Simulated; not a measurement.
# Se4Nb2Na2, PBE: a self-consistent calculation at fixed positions

Program: an electronic-structure code (development build), plane waves with its own PAW datasets. The cell is disordered. It was generated, and needn't be a real material.

## Input

Lengths are in Å, energies in eV and positions fractional. Keys for the starting density, mixing and convergence are left out.

```yaml
crystal:
  lattice:
    - [5.532058, -0.046569, 0.211632]
    - [-0.278223, 6.003242, 0.07922]
    - [-0.71869, -0.682372, 4.819647]
  atoms:
    - { symbol: Se, position: [0.202199, 0.460703, 0.418913] }
    - { symbol: Se, position: [0.022347, 0.62433, 0.81318] }
    - { symbol: Se, position: [0.806488, 0.31732, 0.000994] }
    - { symbol: Se, position: [0.387532, 0.426089, 0.994226] }
    - { symbol: Nb, position: [0.542061, 0.778601, 0.752625] }
    - { symbol: Nb, position: [0.836873, 0.7364, 0.286427] }
    - { symbol: Na, position: [0.53654, 0.143291, 0.37341] }
    - { symbol: Na, position: [0.115561, 0.061206, 0.727551] }
kpoints:
  mp_grid: { grid: [4, 3, 4], shift: [0.0, 0.5, 0.5] }
magnetization:
  spin_polarized: false
scf:
  occupations: { method: fermi_dirac }
  lower_state_search: "off"
hamiltonian:
  pseudopotentials: { kind: paw }
  xc: pbe
basis:
  ecutwfc: 420
```

## Result

- Free energy: -33949.1672 eV per cell, -4243.6459 eV per atom (its zero depends on the PAW datasets)
- Energy extrapolated to zero smearing: -33949.0669 eV per cell
- Valence electrons: 108
- k-points at the start of the run: 24
- Spin: not polarised

Electrons near each atom are the smooth valence density's integral over a sphere (radii in Å: Se 1.40, Nb 1.40, Na 1.40). The spheres may overlap, only waves up to 11 Å⁻¹ are summed, and the values aren't ionic charges.

| Atom | Electrons |
|---|---|
| Se 1 | 15.27 |
| Se 2 | 15.37 |
| Se 3 | 15.18 |
| Se 4 | 15.30 |
| Nb 5 | 11.19 |
| Nb 6 | 11.24 |
| Na 7 | 8.47 |
| Na 8 | 8.53 |

Long-wave Fourier components of the smooth valence density, as its integral over the cell times exp(-iG·r), in electrons:

| h k l | d, Å | Re | Im |
|---|---|---|---|
| 0 1 0 | 5.954 | -29.0 | -0.83 |
| 1 0 0 | 5.492 | 5.72 | -3.04 |
| 0 0 1 | 4.853 | 11.8 | 8.65 |
| 1 -1 0 | 4.180 | -2.04 | 4.01 |
| 0 1 -1 | 4.017 | -2.11 | -11.6 |
| 1 1 0 | 3.907 | -11.6 | 19.4 |
| 1 0 -1 | 3.863 | -7.47 | 4.06 |
| 0 1 1 | 3.550 | -23.0 | -4.98 |
| 1 0 1 | 3.446 | 6.23 | 18.1 |
| 1 1 -1 | 3.321 | 1.94 | -12.0 |
| 1 -1 1 | 3.169 | -2.15 | -8.39 |
| 1 -1 -1 | 3.166 | -1.35 | -3.94 |
| 0 2 0 | 2.977 | -1.03 | 1.19 |
| 1 1 1 | 2.825 | 31.2 | -1.63 |

This state isn't known to be the ground state.
